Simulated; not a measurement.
# Ho2N2O6, PBE: a self-consistent calculation at fixed positions

Program: an electronic-structure code (development build), plane waves with its own PAW datasets. The cell is a known structure type with other elements put in, at an estimated volume. It was generated, and needn't be a real material.

## Input

Lengths are in Å, energies in eV and positions fractional. Keys for the starting density, mixing and convergence are left out.

```yaml
crystal:
  lattice:
    - [5.22085856, 0.0, 0.0]
    - [-2.61042978, 4.52139768, 0.0]
    - [-2.61042978, 1.50712955, 5.77349729]
  atoms:
    - { symbol: Ho, position: [0.0, 0.0, 0.0], spin: 4.0 }
    - { symbol: Ho, position: [0.5, 0.5, 0.5], spin: 4.0 }
    - { symbol: "N", position: [0.25, 0.75, 0.75] }
    - { symbol: "N", position: [0.75, 0.25, 0.25] }
    - { symbol: O, position: [0.4979, 0.75, 0.75] }
    - { symbol: O, position: [0.25, 0.9979, 0.75] }
    - { symbol: O, position: [0.0021, 0.5021, 0.75] }
    - { symbol: O, position: [0.5021, 0.25, 0.25] }
    - { symbol: O, position: [0.75, 0.0021, 0.25] }
    - { symbol: O, position: [0.9979, 0.4979, 0.25] }
kpoints:
  mp_grid: { grid: [4, 4, 3], shift: [0.5, 0.5, 0.5] }
magnetization:
  spin_polarized: true
scf:
  occupations: { method: fermi_dirac }
hamiltonian:
  pseudopotentials: { kind: paw }
  xc: pbe
basis:
  ecutwfc: 420
```

## Result

- Free energy: -26807.4901 eV per cell, -2680.7490 eV per atom (its zero depends on the PAW datasets)
- Energy extrapolated to zero smearing: -26807.4109 eV per cell
- Valence electrons: 88
- k-points at the start of the run: 16
- Spin: collinear
- Total spin moment of the cell: about 8.0 μB

Electrons near each atom are the smooth valence density's integral over a sphere (radii in Å: Ho 1.40, N 1.02, O 0.95). The spheres may overlap, only waves up to 11 Å⁻¹ are summed, and the values aren't ionic charges. The spin moments are the program's own, from other spheres that don't overlap.

| Atom | Electrons | Spin moment, μB |
|---|---|---|
| Ho 1 | 18.88 | 3.29 |
| Ho 2 | 18.88 | 3.29 |
| N 3 | 6.46 | 0.21 |
| N 4 | 6.46 | 0.21 |
| O 5 | 5.97 | 0.05 |
| O 6 | 5.97 | 0.05 |
| O 7 | 5.97 | 0.05 |
| O 8 | 5.97 | 0.05 |
| O 9 | 5.97 | 0.05 |
| O 10 | 5.97 | 0.05 |

Long-wave Fourier components of the smooth valence density, as its integral over the cell times exp(-iG·r), in electrons:

| h k l | d, Å | Re | Im |
|---|---|---|---|
| 0 1 1 | 4.008 | 14.1 | 0.00 |
| 1 0 -1 | 4.008 | 14.1 | 0.00 |
| 1 -1 0 | 4.008 | 14.1 | 0.00 |
| 1 0 1 | 3.127 | 43.5 | 0.00 |
| 1 -1 -2 | 3.127 | 43.5 | 0.00 |
| 0 1 -1 | 3.127 | 43.5 | 0.00 |
| 0 0 2 | 2.887 | -4.96 | 0.00 |
| 1 1 0 | 2.610 | 22.0 | 0.00 |
| 2 -1 -1 | 2.610 | 22.0 | 0.00 |
| 1 -2 -1 | 2.610 | 22.0 | 0.00 |
| 1 1 1 | 2.379 | 14.8 | 0.00 |
| 1 1 -1 | 2.379 | -14.8 | 0.00 |
| 1 -2 0 | 2.379 | 14.8 | 0.00 |
| 1 -2 -2 | 2.379 | -14.8 | 0.00 |

This state isn't known to be the ground state. An open f shell has many self-consistent states, and a run often ends in a higher one.
